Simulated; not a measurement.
# Cd2Au2Pb4Cs2, r2SCAN: a self-consistent calculation at fixed positions

Program: an electronic-structure code (development build), plane waves with its own PAW datasets. The cell is a known structure type with other elements put in, at an estimated volume. It was generated, and needn't be a real material.

## Input

Lengths are in Å, energies in eV and positions fractional. Keys for the starting density, mixing and convergence are left out.

```yaml
crystal:
  lattice:
    - [6.945241, 0.0, 0.0]
    - [3.47262, -7.413862, 0.0]
    - [0.0, 0.0, -6.3688]
  atoms:
    - { symbol: Cd, position: [0.75, 0.0, 0.5] }
    - { symbol: Cd, position: [0.25, 0.0, 0.5] }
    - { symbol: Au, position: [0.5, 0.0, 0.0] }
    - { symbol: Au, position: [0.0, 0.0, 0.0] }
    - { symbol: Pb, position: [0.6087, 0.7826, 0.7119] }
    - { symbol: Pb, position: [0.8913, 0.2174, 0.7119] }
    - { symbol: Pb, position: [0.3913, 0.2174, 0.2881] }
    - { symbol: Pb, position: [0.1087, 0.7826, 0.2881] }
    - { symbol: Cs, position: [0.25, 0.5, 0.7719] }
    - { symbol: Cs, position: [0.75, 0.5, 0.2281] }
kpoints:
  mp_grid: { grid: [3, 3, 3], shift: [0.0, 0.0, 0.0] }
magnetization:
  spin_polarized: false
scf:
  occupations: { method: methfessel_paxton, width: 0.0103 }
  lower_state_search: "off"
hamiltonian:
  pseudopotentials: { kind: paw }
  xc: r2scan
basis:
  ecutwfc: 500
```

## Result

- Free energy: -101915.7283 eV per cell, -10191.5728 eV per atom (its zero depends on the PAW datasets)
- Energy extrapolated to zero smearing: -101915.7281 eV per cell
- Valence electrons: 152
- k-points at the start of the run: 8
- Spin: not polarised

Electrons near each atom are the smooth valence density's integral over a sphere (radii in Å: Cd 1.40, Au 1.40, Pb 1.40, Cs 1.40). The spheres may overlap, only waves up to 11 Å⁻¹ are summed, and the values aren't ionic charges.

| Atom | Electrons |
|---|---|
| Cd 1 | 18.93 |
| Cd 2 | 18.93 |
| Au 3 | 18.06 |
| Au 4 | 18.06 |
| Pb 5 | 12.26 |
| Pb 6 | 12.26 |
| Pb 7 | 12.26 |
| Pb 8 | 12.26 |
| Cs 9 | 6.69 |
| Cs 10 | 6.69 |

Long-wave Fourier components of the smooth valence density, as its integral over the cell times exp(-iG·r), in electrons:

| h k l | d, Å | Re | Im |
|---|---|---|---|
| 0 1 0 | 7.414 | 67.7 | 0.00 |
| 0 0 1 | 6.369 | -11.8 | 0.00 |
| 0 1 1 | 4.831 | -5.88 | 0.00 |
| 0 1 -1 | 4.831 | -5.88 | 0.00 |
| 1 0 1 | 4.475 | -14.9 | 0.00 |
| 1 0 -1 | 4.475 | 14.9 | 0.00 |
| 1 1 1 | 4.475 | 14.9 | 0.00 |
| 1 1 -1 | 4.475 | -14.9 | 0.00 |
| 0 2 0 | 3.707 | 32.9 | 0.00 |
| 2 1 0 | 3.473 | 39.1 | 0.00 |
| 1 2 1 | 3.404 | 36.3 | 0.00 |
| 1 2 -1 | 3.404 | -36.3 | 0.00 |
| 1 -1 1 | 3.404 | -36.3 | 0.00 |
| 1 -1 -1 | 3.404 | 36.3 | 0.00 |

This state isn't known to be the ground state.
